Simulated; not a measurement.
# O10V4Na2, r2SCAN: a self-consistent calculation at fixed positions

Program: an electronic-structure code (development build), plane waves with its own PAW datasets. The cell is disordered. It was generated, and needn't be a real material.

## Input

Lengths are in Å, energies in eV and positions fractional. Keys for the starting density, mixing and convergence are left out.

```yaml
crystal:
  lattice:
    - [5.948643, 0.145429, 1.63754]
    - [-0.867024, 5.713616, -0.310914]
    - [-0.671634, -0.050132, 5.76249]
  atoms:
    - { symbol: O, position: [0.537593, 0.176785, 0.794388] }
    - { symbol: O, position: [0.203327, 0.708478, 0.70253] }
    - { symbol: O, position: [0.949902, 0.129544, 0.301821] }
    - { symbol: O, position: [0.841468, 0.930302, 0.924749] }
    - { symbol: O, position: [0.387016, 0.2113, 0.073602] }
    - { symbol: O, position: [0.519749, 0.162742, 0.494174] }
    - { symbol: V, position: [0.601675, 0.852654, 0.250835] }
    - { symbol: V, position: [0.721692, 0.383102, 0.193153] }
    - { symbol: V, position: [0.274893, 0.469139, 0.372285] }
    - { symbol: V, position: [0.786438, 0.649378, 0.638258] }
    - { symbol: Na, position: [0.157759, 0.113777, 0.702496] }
    - { symbol: Na, position: [0.146558, 0.82903, 0.116887] }
    - { symbol: O, position: [0.083915, 0.313483, 0.07407] }
    - { symbol: O, position: [0.879467, 0.289067, 0.554007] }
    - { symbol: O, position: [0.021985, 0.486297, 0.855422] }
    - { symbol: O, position: [0.72146, 0.020744, 0.587586] }
kpoints:
  mp_grid: { grid: [3, 3, 3], shift: [0.0, 0.5, 0.0] }
magnetization:
  spin_polarized: false
scf:
  occupations: { method: fermi_dirac }
  lower_state_search: "off"
hamiltonian:
  pseudopotentials: { kind: paw }
  xc: r2scan
basis:
  ecutwfc: 500
```

## Result

- Free energy: -20300.3883 eV per cell, -1268.7743 eV per atom (its zero depends on the PAW datasets)
- Energy extrapolated to zero smearing: -20300.1853 eV per cell
- Valence electrons: 130
- k-points at the start of the run: 14
- Spin: not polarised

Electrons near each atom are the smooth valence density's integral over a sphere (radii in Å: O 0.95, V 1.40, Na 1.40). The spheres may overlap, only waves up to 11 Å⁻¹ are summed, and the values aren't ionic charges.

| Atom | Electrons |
|---|---|
| O 1 | 5.36 |
| O 2 | 5.42 |
| O 3 | 5.46 |
| O 4 | 5.48 |
| O 5 | 5.46 |
| O 6 | 5.50 |
| V 7 | 11.68 |
| V 8 | 11.64 |
| V 9 | 11.64 |
| V 10 | 11.57 |
| Na 11 | 8.45 |
| Na 12 | 8.36 |
| O 13 | 5.44 |
| O 14 | 5.48 |
| O 15 | 5.44 |
| O 16 | 5.47 |

Long-wave Fourier components of the smooth valence density, as the integral over the cell of the density times exp(-iG·r), in electrons:

| h k l | d, Å | Re | Im |
|---|---|---|---|
| 1 0 0 | 6.048 | 7.16 | 9.54 |
| 0 0 1 | 5.733 | -6.42 | -6.98 |
| 0 1 0 | 5.732 | 1.38 | -12.6 |
| 1 0 1 | 4.505 | 6.45 | 4.49 |
| 1 -1 0 | 4.461 | -3.92 | 2.97 |
| 0 1 -1 | 4.104 | 7.06 | -3.78 |
| 0 1 1 | 4.005 | 0.09 | 6.00 |
| 1 1 0 | 3.914 | -9.15 | 6.48 |
| 1 0 -1 | 3.885 | 6.26 | -18.5 |
| 1 -1 1 | 3.761 | 13.1 | -9.53 |
| 1 1 1 | 3.357 | -1.69 | -11.5 |
| 1 -1 -1 | 3.321 | -13.4 | -10.2 |
| 1 1 -1 | 3.120 | 4.71 | 8.18 |
| 2 0 0 | 3.024 | -15.7 | -13.5 |

This state isn't known to be the ground state.
